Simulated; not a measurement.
# Zn4Se4, r2SCAN0: a self-consistent calculation at fixed positions

Program: an electronic-structure code (development build), plane waves with its own PAW datasets. The cell is a known structure type with other elements put in, then strained and with its atoms displaced. It was generated, and needn't be a real material.

## Input

Lengths are in Å, energies in eV and positions fractional. Keys for the starting density, mixing and convergence are left out.

```yaml
crystal:
  lattice:
    - [1.805355, 3.197922, 0.056891]
    - [-1.908125, 3.257257, 0.038216]
    - [0.079425, 0.233534, 15.323464]
  atoms:
    - { symbol: Zn, position: [0.011088, 0.028105, 0.073354] }
    - { symbol: Zn, position: [0.023592, 0.994391, 0.920613] }
    - { symbol: Se, position: [0.353247, 0.30804, 0.660567] }
    - { symbol: Se, position: [0.33071, 0.353081, 0.352138] }
    - { symbol: Se, position: [0.667027, 0.641183, 0.152758] }
    - { symbol: Se, position: [0.69007, 0.672121, 0.856032] }
    - { symbol: Zn, position: [0.666138, 0.635804, 0.576995] }
    - { symbol: Zn, position: [0.647289, 0.676515, 0.427046] }
kpoints:
  mp_grid: { grid: [4, 3, 1], shift: [0, 0, 0] }
magnetization:
  spin_polarized: false
scf:
  occupations: { method: fermi_dirac }
hamiltonian:
  pseudopotentials: { kind: paw }
  xc: r2scan0
basis:
  ecutwfc: 500
```

## Result

The hybrid ran on the mesh above. Its free energy and density were then corrected to a 6×6×2 mesh, by adding the change that an r2SCAN run showed between the two meshes.

- Free energy: -35207.3532 eV per cell, -4400.9191 eV per atom (its zero depends on the PAW datasets)
- Valence electrons: 112
- k-points at the start of the run: 7
- Spin: not polarised

Electrons near each atom are the smooth valence density's integral over a sphere (radii in Å: Zn 1.40, Se 1.40). The spheres may overlap, only waves up to 11 Å⁻¹ are summed, and the values aren't ionic charges.

| Atom | Electrons |
|---|---|
| Zn 1 | 11.32 |
| Zn 2 | 11.50 |
| Se 3 | 14.99 |
| Se 4 | 15.06 |
| Se 5 | 15.04 |
| Se 6 | 15.15 |
| Zn 7 | 11.29 |
| Zn 8 | 11.39 |

Long-wave Fourier components of the smooth valence density, as its integral over the cell times exp(-iG·r), in electrons:

| h k l | d, Å | Re | Im |
|---|---|---|---|
| 0 0 1 | 15.318 | 0.84 | 0.86 |
| 0 0 2 | 7.659 | 6.51 | 1.48 |
| 0 0 3 | 5.106 | 0.22 | -0.76 |
| 0 0 4 | 3.829 | -51.4 | 5.10 |
| 0 1 0 | 3.263 | -16.0 | 12.4 |
| 1 1 0 | 3.225 | -11.6 | -18.5 |
| 0 1 1 | 3.195 | 23.2 | 11.6 |
| 0 1 -1 | 3.188 | 22.0 | 5.35 |
| 1 1 1 | 3.175 | 18.2 | -14.3 |
| 1 0 0 | 3.174 | -14.5 | 13.9 |
| 1 1 -1 | 3.137 | 21.7 | -8.15 |
| 1 0 1 | 3.123 | 24.1 | 8.75 |
| 1 0 -1 | 3.093 | 25.2 | 7.74 |
| 0 0 5 | 3.063 | -4.57 | -1.24 |

This state isn't known to be the ground state.
